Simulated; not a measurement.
# Os2Hf2, r2SCAN: a self-consistent calculation at fixed positions

Program: an electronic-structure code (development build), plane waves with its own PAW datasets. The cell is strained, with displaced atoms. It was generated, and needn't be a real material.

## Input

Lengths are in Å, energies in eV and positions fractional. Keys for the starting density, mixing and convergence are left out.

```yaml
crystal:
  lattice:
    - [3.191426, 0.071329, -3.139833]
    - [0.029305, 3.105182, -0.042023]
    - [3.216547, -0.012718, 3.164954]
  atoms:
    - { symbol: Os, position: [0.996011, 0.507667, 0.521037] }
    - { symbol: Os, position: [0.501819, 0.51907, 0.996935] }
    - { symbol: Hf, position: [0.008798, 0.006581, 0.997843] }
    - { symbol: Hf, position: [0.490778, 0.007965, 0.504174] }
kpoints:
  mp_grid: { grid: [4, 6, 4], shift: [0.5, 0.5, 0.0] }
magnetization:
  spin_polarized: false
scf:
  occupations: { method: fermi_dirac }
  lower_state_search: "off"
hamiltonian:
  pseudopotentials: { kind: paw }
  xc: r2scan
basis:
  ecutwfc: 500
```

## Result

- Free energy: -54263.8854 eV per cell, -13565.9714 eV per atom (its zero depends on the PAW datasets)
- Energy extrapolated to zero smearing: -54263.8684 eV per cell
- Valence electrons: 84
- k-points at the start of the run: 48
- Spin: not polarised

Electrons near each atom are the smooth valence density's integral over a sphere (radii in Å: Os 1.40, Hf 1.40). The spheres may overlap, only waves up to 11 Å⁻¹ are summed, and the values aren't ionic charges.

| Atom | Electrons |
|---|---|
| Os 1 | 15.20 |
| Os 2 | 15.20 |
| Hf 3 | 24.48 |
| Hf 4 | 24.46 |

Long-wave Fourier components of the smooth valence density, as its integral over the cell times exp(-iG·r), in electrons:

| h k l | d, Å | Re | Im |
|---|---|---|---|
| 0 0 1 | 4.512 | 0.11 | 2.74 |
| 1 0 0 | 4.475 | 0.00 | -1.97 |
| 1 0 1 | 3.204 | 16.9 | 0.80 |
| 1 0 -1 | 3.151 | 16.8 | -0.95 |
| 0 1 0 | 3.104 | 16.8 | -0.03 |
| 1 1 0 | 2.590 | -0.14 | -2.47 |
| 0 1 -1 | 2.565 | 0.03 | 1.21 |
| 0 1 1 | 2.550 | -0.04 | 0.17 |
| 1 -1 0 | 2.513 | 0.06 | -1.58 |
| 0 0 2 | 2.256 | 39.9 | -1.75 |
| 1 1 1 | 2.250 | 39.9 | -3.06 |
| 1 1 -1 | 2.242 | 39.7 | -1.29 |
| 2 0 0 | 2.237 | 39.6 | 0.24 |
| 1 -1 1 | 2.209 | 39.0 | 1.51 |

This state isn't known to be the ground state.
